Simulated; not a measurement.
# Te6Cr2Ge2, PBE: a self-consistent calculation at fixed positions

Program: an electronic-structure code (development build), plane waves with its own PAW datasets. The cell is a crystal's, with a point defect. It was generated, and needn't be a real material.

## Input

Lengths are in Å, energies in eV and positions fractional. Keys for the starting density, mixing and convergence are left out.

```yaml
crystal:
  lattice:
    - [6.421718, 0.00016, -0.000497]
    - [-3.21072, 5.887972, -0.031779]
    - [-3.21131, 1.925592, 6.778111]
  atoms:
    - { symbol: Te, position: [0.926172, 0.729967, 0.750423] }
    - { symbol: Te, position: [0.291256, 0.473146, 0.734179] }
    - { symbol: Te, position: [0.560554, 0.114302, 0.740709] }
    - { symbol: Te, position: [0.069128, 0.287046, 0.246948] }
    - { symbol: Te, position: [0.746117, 0.572039, 0.247653] }
    - { symbol: Cr, position: [0.456837, 0.920778, 0.230768] }
    - { symbol: Cr, position: [0.297745, 0.705338, 0.980648] }
    - { symbol: Te, position: [0.637083, 0.280241, 0.026234] }
    - { symbol: Ge, position: [0.101022, 0.965353, 0.173232] }
    - { symbol: Ge, position: [0.890524, 0.022154, 0.823609] }
kpoints:
  mp_grid: { grid: [4, 3, 3], shift: [0.0, 0.5, 0.5] }
magnetization:
  spin_polarized: false
scf:
  occupations: { method: fermi_dirac }
  lower_state_search: "off"
hamiltonian:
  pseudopotentials: { kind: paw }
  xc: pbe
basis:
  ecutwfc: 420
```

## Result

- Free energy: -57217.4629 eV per cell, -5721.7463 eV per atom (its zero depends on the PAW datasets)
- Energy extrapolated to zero smearing: -57217.3335 eV per cell
- Valence electrons: 152
- k-points at the start of the run: 19
- Spin: not polarised

Electrons near each atom are the smooth valence density's integral over a sphere (radii in Å: Te 1.40, Cr 1.40, Ge 1.40). The spheres may overlap, only waves up to 11 Å⁻¹ are summed, and the values aren't ionic charges.

| Atom | Electrons |
|---|---|
| Te 1 | 14.33 |
| Te 2 | 14.09 |
| Te 3 | 14.38 |
| Te 4 | 14.23 |
| Te 5 | 14.14 |
| Cr 6 | 13.48 |
| Cr 7 | 13.40 |
| Te 8 | 14.49 |
| Ge 9 | 13.23 |
| Ge 10 | 13.39 |

Long-wave Fourier components of the smooth valence density, as the integral over the cell of the density times exp(-iG·r), in electrons:

| h k l | d, Å | Re | Im |
|---|---|---|---|
| 0 0 1 | 6.788 | 38.1 | 0.75 |
| 0 1 0 | 5.673 | 9.05 | 0.57 |
| 1 -1 -1 | 5.426 | -1.95 | -5.21 |
| 1 0 0 | 5.426 | 3.24 | 1.16 |
| 0 1 1 | 5.073 | 3.81 | 0.56 |
| 1 0 -1 | 4.944 | 0.67 | 1.94 |
| 1 -1 0 | 4.943 | -7.58 | -4.68 |
| 0 1 -1 | 3.872 | 8.97 | 1.68 |
| 1 -1 -2 | 3.769 | -3.75 | -4.55 |
| 1 0 1 | 3.769 | -6.78 | -3.47 |
| 0 0 2 | 3.394 | -53.6 | -7.75 |
| 1 1 0 | 3.349 | 9.80 | 9.48 |
| 1 -2 -1 | 3.349 | 6.14 | -1.75 |
| 0 1 2 | 3.333 | -12.5 | -2.54 |

This state isn't known to be the ground state. Spin polarisation was switched off, and a magnetic state may lie much lower.
